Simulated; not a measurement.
# K2TeB2, r2SCAN: a self-consistent calculation at fixed positions

Program: an electronic-structure code (development build), plane waves with its own PAW datasets. The cell is a known structure type with other elements put in, then strained and with its atoms displaced. It was generated, and needn't be a real material.

## Input

Lengths are in Å, energies in eV and positions fractional. Keys for the starting density, mixing and convergence are left out.

```yaml
crystal:
  lattice:
    - [-3.257519, 3.219083, 3.270993]
    - [3.233466, -3.191515, 3.219384]
    - [3.262877, 3.196873, -3.243432]
  atoms:
    - { symbol: K, position: [0.743279, 0.27158, 0.492378] }
    - { symbol: K, position: [0.277895, 0.775998, 0.512843] }
    - { symbol: Te, position: [0.500244, 0.496757, 0.99923] }
    - { symbol: B, position: [0.921145, 0.909974, 0.991692] }
    - { symbol: B, position: [0.124532, 0.119996, 0.005909] }
kpoints:
  mp_grid: { grid: [4, 4, 4], shift: [0.5, 0.5, 0.5] }
magnetization:
  spin_polarized: false
scf:
  occupations: { method: cold, width: 0.0345 }
  lower_state_search: "off"
hamiltonian:
  pseudopotentials: { kind: paw }
  xc: r2scan
basis:
  ecutwfc: 500
```

## Result

- Free energy: -10389.3983 eV per cell, -2077.8797 eV per atom (its zero depends on the PAW datasets)
- Energy extrapolated to zero smearing: -10389.3983 eV per cell
- Valence electrons: 40
- k-points at the start of the run: 32
- Spin: not polarised

Electrons near each atom are the smooth valence density's integral over a sphere (radii in Å: K 1.40, Te 1.40, B 1.15). The spheres may overlap, only waves up to 11 Å⁻¹ are summed, and the values aren't ionic charges.

| Atom | Electrons |
|---|---|
| K 1 | 7.83 |
| K 2 | 7.83 |
| Te 3 | 14.08 |
| B 4 | 2.98 |
| B 5 | 3.05 |

Long-wave Fourier components of the smooth valence density, as its integral over the cell times exp(-iG·r), in electrons:

| h k l | d, Å | Re | Im |
|---|---|---|---|
| 1 0 -1 | 4.609 | -8.17 | -0.53 |
| 1 0 0 | 4.582 | -10.3 | -0.41 |
| 0 1 0 | 4.574 | -8.71 | -0.62 |
| 0 0 1 | 4.569 | 3.54 | 0.32 |
| 1 -1 0 | 4.561 | 3.61 | -1.59 |
| 0 1 -1 | 4.543 | -8.08 | -0.66 |
| 1 -1 -1 | 3.248 | 23.6 | 0.62 |
| 1 1 -1 | 3.245 | 0.96 | 1.92 |
| 1 -1 1 | 3.208 | 23.2 | 0.41 |
| 2 0 -1 | 2.658 | 18.2 | -1.42 |
| 2 -1 -1 | 2.655 | -7.73 | -0.19 |
| 1 0 -2 | 2.650 | -6.25 | -0.23 |
| 1 1 0 | 2.647 | 17.9 | -1.97 |
| 0 1 1 | 2.645 | -7.31 | -0.26 |

This state isn't known to be the ground state.
